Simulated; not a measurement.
# Sb2CePt2, a composed functional: a self-consistent calculation at fixed positions

Program: an electronic-structure code (development build), plane waves with its own PAW datasets. The cell is a known structure type with other elements put in, at an estimated volume. It was generated, and needn't be a real material.

## Input

Lengths are in Å, energies in eV and positions fractional. Keys for the starting density, mixing and convergence are left out.

```yaml
crystal:
  lattice:
    - [0.0, 4.43660322, 0.0]
    - [4.43660322, 0.0, 0.0]
    - [2.21830211, 2.21830211, -5.6644075]
  atoms:
    - { symbol: Sb, position: [0.38, 0.38, 0.24] }
    - { symbol: Sb, position: [0.62, 0.62, 0.76] }
    - { symbol: Ce, position: [0.0, 0.0, 0.0] }
    - { symbol: Pt, position: [0.75, 0.25, 0.5] }
    - { symbol: Pt, position: [0.25, 0.75, 0.5] }
kpoints:
  mp_grid: { grid: [4, 4, 3], shift: [0.5, 0.5, 0.0] }
magnetization:
  spin_polarized: false
scf:
  occupations: { method: fermi_dirac }
  lower_state_search: standard
hamiltonian:
  pseudopotentials: { kind: paw }
  xc: { exchange: r2scan, correlation: pbe }
basis:
  ecutwfc: 500
```

## Result

- Free energy: -44659.4088 eV per cell, -8931.8818 eV per atom (its zero depends on the PAW datasets)
- Energy extrapolated to zero smearing: -44659.2897 eV per cell
- Valence electrons: 78
- k-points at the start of the run: 16
- Spin: not polarised

Electrons near each atom are the smooth valence density's integral over a sphere (radii in Å: Sb 1.40, Ce 1.40, Pt 1.40). The spheres may overlap, only waves up to 11 Å⁻¹ are summed, and the values aren't ionic charges.

| Atom | Electrons |
|---|---|
| Sb 1 | 13.35 |
| Sb 2 | 13.35 |
| Ce 3 | 9.23 |
| Pt 4 | 17.10 |
| Pt 5 | 17.10 |

Long-wave Fourier components of the smooth valence density, as the integral over the cell of the density times exp(-iG·r), in electrons:

| h k l | d, Å | Re | Im |
|---|---|---|---|
| 0 0 1 | 5.664 | -20.7 | 0.00 |
| 0 1 0 | 4.131 | -9.19 | 0.00 |
| 0 1 1 | 4.131 | -9.18 | 0.00 |
| 1 0 0 | 4.131 | -9.19 | 0.00 |
| 1 0 1 | 4.131 | -9.18 | 0.00 |
| 1 -1 0 | 3.137 | 0.39 | 0.00 |
| 1 1 1 | 3.137 | 0.37 | 0.00 |
| 0 1 -1 | 2.876 | 15.0 | 0.00 |
| 1 0 -1 | 2.876 | 15.0 | 0.00 |
| 0 1 2 | 2.876 | 15.0 | 0.00 |
| 1 0 2 | 2.876 | 15.0 | 0.00 |
| 0 0 2 | 2.832 | 7.83 | 0.00 |
| 1 1 0 | 2.744 | 24.8 | 0.00 |
| 1 -1 1 | 2.744 | 24.8 | 0.00 |

This state isn't known to be the ground state. Spin polarisation was switched off, and a magnetic state may lie much lower.
